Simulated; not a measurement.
# C2H4Cl2F2, PBE: a self-consistent calculation at fixed positions

Program: an electronic-structure code (development build), plane waves with its own PAW datasets. The cell matches entry 2013049 of the Crystallography Open Database, at 1.009 times its volume per atom.

## Input

Lengths are in Å, energies in eV and positions fractional. Keys for the starting density, mixing and convergence are left out.

```yaml
crystal:
  lattice:
    - [6.788732, 0.0, 0.0]
    - [0.0, 4.160651, 0.0]
    - [-1.573418, 0.0, 4.784182]
  atoms:
    - { symbol: C, position: [0.1916, 0.8602, 0.3506] }
    - { symbol: C, position: [0.8084, 0.3602, 0.6494] }
    - { symbol: H, position: [0.15, 0.6089, 0.292] }
    - { symbol: H, position: [0.85, 0.1089, 0.708] }
    - { symbol: H, position: [0.265, 0.894, 0.572] }
    - { symbol: H, position: [0.735, 0.394, 0.428] }
    - { symbol: Cl, position: [0.3661, 0.9939, 0.1699] }
    - { symbol: Cl, position: [0.6339, 0.4939, 0.8301] }
    - { symbol: F, position: [0.014, 0.0425, 0.2628] }
    - { symbol: F, position: [0.986, 0.5425, 0.7372] }
kpoints:
  mp_grid: { grid: [3, 4, 4], shift: [0.0, 0.0, 0.0] }
magnetization:
  spin_polarized: false
scf:
  occupations: { method: fermi_dirac }
  lower_state_search: "off"
hamiltonian:
  pseudopotentials: { kind: paw }
  xc: pbe
basis:
  ecutwfc: 420
```

## Result

- Free energy: -4341.6017 eV per cell, -434.1602 eV per atom (its zero depends on the PAW datasets)
- Energy extrapolated to zero smearing: -4341.6017 eV per cell
- Valence electrons: 40
- k-points at the start of the run: 21
- Spin: not polarised

Electrons near each atom are the smooth valence density's integral over a sphere (radii in Å: C 1.06, H 0.66, Cl 1.28, F 0.96). The spheres may overlap, only waves up to 11 Å⁻¹ are summed, and the values aren't ionic charges.

| Atom | Electrons |
|---|---|
| C 1 | 4.71 |
| C 2 | 4.71 |
| H 3 | 0.87 |
| H 4 | 0.87 |
| H 5 | 0.89 |
| H 6 | 0.89 |
| Cl 7 | 6.33 |
| Cl 8 | 6.33 |
| F 9 | 6.82 |
| F 10 | 6.82 |

Long-wave Fourier components of the smooth valence density, as its integral over the cell times exp(-iG·r), in electrons:

| h k l | d, Å | Re | Im |
|---|---|---|---|
| 1 0 0 | 6.449 | 8.51 | 0.00 |
| 0 0 1 | 4.784 | -1.45 | 0.00 |
| 1 0 -1 | 4.589 | 7.27 | 0.00 |
| 1 1 0 | 3.496 | 5.27 | -10.3 |
| 1 -1 0 | 3.496 | -5.27 | -10.3 |
| 1 0 1 | 3.371 | -14.9 | 0.00 |
| 2 0 0 | 3.224 | 4.80 | 0.00 |
| 2 0 -1 | 3.172 | 1.06 | 0.00 |
| 0 1 1 | 3.139 | 0.70 | -17.9 |
| 0 1 -1 | 3.139 | -0.70 | 17.9 |
| 1 1 -1 | 3.082 | -1.26 | 6.30 |
| 1 -1 -1 | 3.082 | 1.26 | 6.30 |
| 1 1 1 | 2.619 | -3.88 | -6.43 |
| 1 -1 1 | 2.619 | 3.88 | -6.43 |

This state isn't known to be the ground state.
